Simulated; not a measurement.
# AuGa2, r2SCAN: a self-consistent calculation at fixed positions

Program: an electronic-structure code (development build), plane waves with its own PAW datasets. The cell matches entry 9009000 of the Crystallography Open Database, at 1.035 times its volume per atom.

## Input

Lengths are in Å, energies in eV and positions fractional. Keys for the starting density, mixing and convergence are left out.

```yaml
crystal:
  lattice:
    - [0.0, 3.066462, 3.066462]
    - [3.066462, 0.0, 3.066462]
    - [3.066462, 3.066462, 0.0]
  atoms:
    - { symbol: Au, position: [0.0, 0.0, 0.0] }
    - { symbol: Ga, position: [0.25, 0.25, 0.25] }
    - { symbol: Ga, position: [0.75, 0.75, 0.75] }
kpoints:
  mp_grid: { grid: [5, 5, 5], shift: [0.0, 0.0, 0.0] }
magnetization:
  spin_polarized: false
scf:
  occupations: { method: fermi_dirac, width: 0.1312 }
  lower_state_search: "off"
hamiltonian:
  pseudopotentials: { kind: paw }
  xc: r2scan
basis:
  ecutwfc: 500
```

## Result

- Free energy: -20744.7481 eV per cell, -6914.9160 eV per atom (its zero depends on the PAW datasets)
- Energy extrapolated to zero smearing: -20744.7200 eV per cell
- Valence electrons: 45
- k-points at the start of the run: 10
- Spin: not polarised

Electrons near each atom are the smooth valence density's integral over a sphere (radii in Å: Au 1.40, Ga 1.40). The spheres may overlap, only waves up to 11 Å⁻¹ are summed, and the values aren't ionic charges.

| Atom | Electrons |
|---|---|
| Au 1 | 18.15 |
| Ga 2 | 11.92 |
| Ga 3 | 11.92 |

Long-wave Fourier components of the smooth valence density, as its integral over the cell times exp(-iG·r), in electrons:

| h k l | d, Å | Re | Im |
|---|---|---|---|
| 0 0 1 | 3.541 | 13.3 | 0.00 |
| 0 1 0 | 3.541 | 13.3 | 0.00 |
| 1 0 0 | 3.541 | 13.3 | 0.00 |
| 1 1 1 | 3.541 | 13.3 | 0.00 |
| 0 1 1 | 3.067 | -6.41 | 0.00 |
| 1 0 1 | 3.067 | -6.41 | 0.00 |
| 1 1 0 | 3.067 | -6.41 | 0.00 |
| 1 2 1 | 2.168 | 22.7 | 0.00 |
| 2 1 1 | 2.168 | 22.7 | 0.00 |
| 0 1 -1 | 2.168 | 22.7 | 0.00 |
| 1 0 -1 | 2.168 | 22.7 | 0.00 |
| 1 1 2 | 2.168 | 22.7 | 0.00 |
| 1 -1 0 | 2.168 | 22.7 | 0.00 |
| 0 1 2 | 1.849 | 6.01 | 0.00 |

This state isn't known to be the ground state.
